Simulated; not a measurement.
# Mn2S4K4, PBE +U: a self-consistent calculation at fixed positions

Program: an electronic-structure code (development build), plane waves with its own PAW datasets. The cell is strained, with displaced atoms. It was generated, and needn't be a real material.

## Input

Lengths are in Å, energies in eV and positions fractional. Keys for the starting density, mixing and convergence are left out.

```yaml
crystal:
  lattice:
    - [0.024925, -0.043047, 6.184915]
    - [6.751277, 0.042468, 0.027962]
    - [3.401883, 6.236806, -3.122492]
  atoms:
    - { symbol: Mn, position: [0.252616, 0.984834, 0.003288] }
    - { symbol: Mn, position: [0.755717, 0.997444, 0.031237] }
    - { symbol: S, position: [0.877381, 0.301554, 0.784095] }
    - { symbol: S, position: [0.080667, 0.714011, 0.202601] }
    - { symbol: S, position: [0.548056, 0.087822, 0.174603] }
    - { symbol: S, position: [0.421991, 0.907016, 0.816277] }
    - { symbol: K, position: [0.206068, 0.172402, 0.31026] }
    - { symbol: K, position: [0.837883, 0.81579, 0.67171] }
    - { symbol: K, position: [0.389607, 0.48917, 0.702208] }
    - { symbol: K, position: [0.660686, 0.487894, 0.296753] }
kpoints:
  mp_grid: { grid: [3, 3, 3], shift: [0.5, 0.0, 0.5] }
magnetization:
  spin_polarized: false
scf:
  occupations: { method: fermi_dirac }
hamiltonian:
  pseudopotentials: { kind: paw }
  xc: pbe
  hubbard: { projectors: atomic, sites: [{ species: Mn, l: d, u_eff: 5.13 }] }
basis:
  ecutwfc: 420
```

## Result

- Free energy: -17554.5324 eV per cell, -1755.4532 eV per atom (its zero depends on the PAW datasets)
- Energy extrapolated to zero smearing: -17554.5085 eV per cell
- Valence electrons: 90
- k-points at the start of the run: 14
- Spin: not polarised

Electrons near each atom are the smooth valence density's integral over a sphere (radii in Å: Mn 1.40, S 1.32, K 1.40). The spheres may overlap, only waves up to 11 Å⁻¹ are summed, and the values aren't ionic charges.

| Atom | Electrons |
|---|---|
| Mn 1 | 14.68 |
| Mn 2 | 14.63 |
| S 3 | 5.32 |
| S 4 | 5.42 |
| S 5 | 5.60 |
| S 6 | 5.40 |
| K 7 | 7.87 |
| K 8 | 7.84 |
| K 9 | 7.87 |
| K 10 | 7.86 |

Eigenvalues of the Hubbard occupation matrices (for one spin):

- Mn 1 3d: 0.17 0.26 0.76 0.96 0.98
- Mn 2 3d: 0.19 0.27 0.70 0.97 0.98

Long-wave Fourier components of the smooth valence density, as its integral over the cell times exp(-iG·r), in electrons:

| h k l | d, Å | Re | Im |
|---|---|---|---|
| 0 0 1 | 6.193 | 23.2 | -2.97 |
| 0 1 1 | 5.959 | 23.7 | -2.60 |
| 0 1 0 | 5.896 | 24.1 | 0.91 |
| 1 0 -1 | 5.564 | 0.19 | -0.60 |
| 1 0 0 | 5.502 | -4.58 | 0.88 |
| 1 1 0 | 4.579 | -0.47 | -0.19 |
| 1 -1 -1 | 4.541 | 0.00 | -0.16 |
| 1 -1 -2 | 3.696 | -10.7 | 5.16 |
| 1 1 -1 | 3.685 | 3.54 | -3.36 |
| 1 1 1 | 3.679 | -1.87 | 2.24 |
| 1 -1 0 | 3.630 | 5.76 | -5.33 |
| 0 1 2 | 3.542 | 34.2 | -2.47 |
| 0 1 -1 | 3.503 | 31.7 | 4.40 |
| 1 0 -2 | 3.457 | -4.08 | 0.13 |

This state isn't known to be the ground state.
